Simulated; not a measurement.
# Ca2Si4O10, PBE: a self-consistent calculation at fixed positions

Program: an electronic-structure code (development build), plane waves with its own PAW datasets. The cell is strained, with displaced atoms. It was generated, and needn't be a real material.

## Input

Lengths are in Å, energies in eV and positions fractional. Keys for the starting density, mixing and convergence are left out.

```yaml
crystal:
  lattice:
    - [-6.610723, 0.006437, 0.018424]
    - [-1.264836, -4.258307, 3.097139]
    - [-1.273092, 4.124457, 2.900934]
  atoms:
    - { symbol: Ca, position: [0.75763, 0.832183, 0.677265] }
    - { symbol: Ca, position: [0.226008, 0.172647, 0.331944] }
    - { symbol: Si, position: [0.507968, 0.497251, 0.029391] }
    - { symbol: Si, position: [0.011848, 0.486646, 0.965402] }
    - { symbol: Si, position: [0.234548, 0.783972, 0.648246] }
    - { symbol: Si, position: [0.733964, 0.228561, 0.367984] }
    - { symbol: O, position: [0.252357, 0.436761, 0.06244] }
    - { symbol: O, position: [0.752418, 0.554985, 0.911043] }
    - { symbol: O, position: [0.106856, 0.110096, 0.759212] }
    - { symbol: O, position: [0.400794, 0.740997, 0.338597] }
    - { symbol: O, position: [0.935388, 0.875692, 0.245052] }
    - { symbol: O, position: [0.575637, 0.239781, 0.628832] }
    - { symbol: O, position: [0.642341, 0.174797, 0.099091] }
    - { symbol: O, position: [0.883334, 0.370602, 0.278391] }
    - { symbol: O, position: [0.397283, 0.812735, 0.873447] }
    - { symbol: O, position: [0.111027, 0.628082, 0.702001] }
kpoints:
  mp_grid: { grid: [3, 4, 4], shift: [0.0, 0.0, 0.0] }
magnetization:
  spin_polarized: false
scf:
  occupations: { method: fermi_dirac }
  lower_state_search: "off"
hamiltonian:
  pseudopotentials: { kind: paw }
  xc: pbe
basis:
  ecutwfc: 420
```

## Result

- Free energy: -11864.4334 eV per cell, -741.5271 eV per atom (its zero depends on the PAW datasets)
- Energy extrapolated to zero smearing: -11864.4334 eV per cell
- Valence electrons: 96
- k-points at the start of the run: 26
- Spin: not polarised

Electrons near each atom are the smooth valence density's integral over a sphere (radii in Å: Ca 1.40, Si 1.40, O 0.95). The spheres may overlap, only waves up to 11 Å⁻¹ are summed, and the values aren't ionic charges.

| Atom | Electrons |
|---|---|
| Ca 1 | 8.73 |
| Ca 2 | 8.63 |
| Si 3 | 5.62 |
| Si 4 | 5.11 |
| Si 5 | 8.30 |
| Si 6 | 8.25 |
| O 7 | 5.89 |
| O 8 | 5.91 |
| O 9 | 5.87 |
| O 10 | 5.98 |
| O 11 | 5.69 |
| O 12 | 5.96 |
| O 13 | 5.87 |
| O 14 | 6.03 |
| O 15 | 5.76 |
| O 16 | 6.19 |

Long-wave Fourier components of the smooth valence density, as its integral over the cell times exp(-iG·r), in electrons:

| h k l | d, Å | Re | Im |
|---|---|---|---|
| 1 0 0 | 6.080 | 2.08 | -0.79 |
| 0 1 0 | 4.980 | -1.08 | -0.06 |
| 0 0 1 | 4.767 | 3.67 | 1.02 |
| 1 1 0 | 4.633 | -0.29 | -0.15 |
| 1 0 1 | 4.531 | -4.49 | -0.26 |
| 0 1 -1 | 4.188 | 3.30 | -0.61 |
| 1 -1 1 | 3.482 | 1.78 | 2.15 |
| 1 1 -1 | 3.417 | 2.09 | 2.49 |
| 1 -1 0 | 3.368 | -1.85 | -0.03 |
| 1 0 -1 | 3.272 | -0.18 | 2.29 |
| 1 1 1 | 3.235 | -2.23 | -4.34 |
| 2 1 0 | 3.058 | -13.4 | 0.13 |
| 2 0 1 | 3.050 | 12.5 | 0.29 |
| 2 0 0 | 3.040 | -10.8 | -2.00 |

This state isn't known to be the ground state.
